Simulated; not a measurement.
# Bi4F5HgN4, a composed functional: a self-consistent calculation at fixed positions

Program: an electronic-structure code (development build), plane waves with its own PAW datasets. The cell is a crystal's, with a point defect. It was generated, and needn't be a real material.

## Input

Lengths are in Å, energies in eV and positions fractional. Keys for the starting density, mixing and convergence are left out.

```yaml
crystal:
  lattice:
    - [0.077892, 5.602401, -0.028473]
    - [6.368796, 0.0861, -0.266609]
    - [-2.177154, 2.800959, -6.711516]
  atoms:
    - { symbol: Bi, position: [0.58774, 0.332843, 0.312813] }
    - { symbol: Bi, position: [0.910216, 0.175686, 0.668611] }
    - { symbol: Bi, position: [0.38024, 0.6909, 0.652043] }
    - { symbol: Bi, position: [0.113848, 0.823192, 0.316313] }
    - { symbol: F, position: [0.439868, 0.971618, 0.215815] }
    - { symbol: Hg, position: [0.680995, 0.502022, 0.770849] }
    - { symbol: F, position: [0.562999, 0.031981, 0.762489] }
    - { symbol: F, position: [0.356494, 0.487861, 0.1851] }
    - { symbol: F, position: [0.923205, 0.230795, 0.985569] }
    - { symbol: F, position: [0.131871, 0.729055, 0.00284] }
    - { symbol: "N", position: [0.238545, 0.348669, 0.600517] }
    - { symbol: "N", position: [0.852229, 0.138057, 0.415855] }
    - { symbol: "N", position: [0.753934, 0.615397, 0.392514] }
    - { symbol: "N", position: [0.137381, 0.857643, 0.60633] }
kpoints:
  mp_grid: { grid: [4, 3, 3], shift: [0.0, 0.5, 0.0] }
magnetization:
  spin_polarized: false
scf:
  occupations: { method: fermi_dirac }
  lower_state_search: "off"
hamiltonian:
  pseudopotentials: { kind: paw }
  xc: { exchange: { rpbe: 0.11, slater: 0.89 }, correlation: lda }
basis:
  ecutwfc: 420
```

## Result

- Free energy: -67567.0864 eV per cell, -4826.2205 eV per atom (its zero depends on the PAW datasets)
- Energy extrapolated to zero smearing: -67566.9781 eV per cell
- Valence electrons: 135
- k-points at the start of the run: 19
- Spin: not polarised

Electrons near each atom are the smooth valence density's integral over a sphere (radii in Å: Bi 1.40, F 0.96, Hg 1.40, N 1.02). The spheres may overlap, only waves up to 11 Å⁻¹ are summed, and the values aren't ionic charges.

| Atom | Electrons |
|---|---|
| Bi 1 | 12.84 |
| Bi 2 | 13.50 |
| Bi 3 | 13.23 |
| Bi 4 | 12.88 |
| F 5 | 6.68 |
| Hg 6 | 18.95 |
| F 7 | 6.67 |
| F 8 | 6.66 |
| F 9 | 6.61 |
| F 10 | 6.63 |
| N 11 | 4.66 |
| N 12 | 4.77 |
| N 13 | 4.69 |
| N 14 | 4.96 |

Long-wave Fourier components of the smooth valence density, as its integral over the cell times exp(-iG·r), in electrons:

| h k l | d, Å | Re | Im |
|---|---|---|---|
| 0 0 1 | 6.784 | -18.4 | 10.8 |
| 0 1 0 | 6.128 | -11.0 | -0.36 |
| 0 1 -1 | 5.333 | -5.96 | 7.32 |
| 1 0 1 | 5.192 | -14.5 | 0.06 |
| 1 0 0 | 5.162 | -6.64 | 5.41 |
| 1 1 0 | 4.230 | 45.3 | -10.4 |
| 1 -1 1 | 4.124 | -24.8 | 0.89 |
| 0 1 1 | 4.031 | 0.22 | -7.57 |
| 1 1 1 | 3.817 | 14.5 | 3.13 |
| 1 -1 0 | 3.716 | -11.6 | -7.42 |
| 1 0 2 | 3.533 | 6.51 | -8.36 |
| 1 0 -1 | 3.504 | 15.2 | -1.06 |
| 1 1 -1 | 3.398 | -30.7 | -0.33 |
| 0 0 2 | 3.392 | -31.3 | -4.70 |

This state isn't known to be the ground state.
